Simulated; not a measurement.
# ClTl2Pt2Se4, PBE: a self-consistent calculation at fixed positions

Program: an electronic-structure code (development build), plane waves with its own PAW datasets. The cell is a known structure type with other elements put in, at an estimated volume. It was generated, and needn't be a real material.

## Input

Lengths are in Å, energies in eV and positions fractional. Keys for the starting density, mixing and convergence are left out.

```yaml
crystal:
  lattice:
    - [0.0, 4.190932, 0.0]
    - [7.178857, -2.095466, 0.0]
    - [-1.490579, 2.095466, -7.466925]
  atoms:
    - { symbol: Cl, position: [0.0, 0.0, 0.0] }
    - { symbol: Tl, position: [0.37149, 0.45226, 0.70928] }
    - { symbol: Tl, position: [0.62851, 0.54774, 0.29072] }
    - { symbol: Pt, position: [0.31027, 0.98949, 0.36895] }
    - { symbol: Pt, position: [0.68973, 0.01051, 0.63105] }
    - { symbol: Se, position: [0.07178, 0.78886, 0.6453] }
    - { symbol: Se, position: [0.92822, 0.21114, 0.3547] }
    - { symbol: Se, position: [0.65566, 0.24922, 0.9379] }
    - { symbol: Se, position: [0.34434, 0.75078, 0.0621] }
kpoints:
  mp_grid: { grid: [5, 3, 3], shift: [0.5, 0.5, 0.5] }
magnetization:
  spin_polarized: false
scf:
  occupations: { method: fermi_dirac }
  lower_state_search: "off"
hamiltonian:
  pseudopotentials: { kind: paw }
  xc: pbe
basis:
  ecutwfc: 420
```

## Result

- Free energy: -70888.8162 eV per cell, -7876.5351 eV per atom (its zero depends on the PAW datasets)
- Energy extrapolated to zero smearing: -70888.6860 eV per cell
- Valence electrons: 133
- k-points at the start of the run: 23
- Spin: not polarised

Electrons near each atom are the smooth valence density's integral over a sphere (radii in Å: Cl 1.28, Tl 1.40, Pt 1.40, Se 1.40). The spheres may overlap, only waves up to 11 Å⁻¹ are summed, and the values aren't ionic charges.

| Atom | Electrons |
|---|---|
| Cl 1 | 6.06 |
| Tl 2 | 11.16 |
| Tl 3 | 11.16 |
| Pt 4 | 16.78 |
| Pt 5 | 16.78 |
| Se 6 | 14.82 |
| Se 7 | 14.82 |
| Se 8 | 14.76 |
| Se 9 | 14.76 |

Long-wave Fourier components of the smooth valence density, as its integral over the cell times exp(-iG·r), in electrons:

| h k l | d, Å | Re | Im |
|---|---|---|---|
| 0 0 1 | 7.467 | -12.6 | 0.00 |
| 0 1 0 | 7.040 | 24.3 | 0.00 |
| 0 1 -1 | 5.711 | -10.8 | 0.00 |
| 0 1 1 | 4.685 | -16.8 | 0.00 |
| 1 0 0 | 3.934 | -8.71 | 0.00 |
| 1 -1 1 | 3.934 | -8.71 | 0.00 |
| 1 0 1 | 3.826 | -17.4 | 0.00 |
| 1 -1 0 | 3.826 | -17.4 | 0.00 |
| 0 0 2 | 3.733 | -0.91 | 0.00 |
| 0 1 -2 | 3.603 | -20.9 | 0.00 |
| 0 2 0 | 3.520 | -2.87 | 0.00 |
| 0 2 -1 | 3.455 | -9.72 | 0.00 |
| 1 0 -1 | 3.215 | -7.21 | 0.00 |
| 1 -1 2 | 3.215 | -7.21 | 0.00 |

This state isn't known to be the ground state.
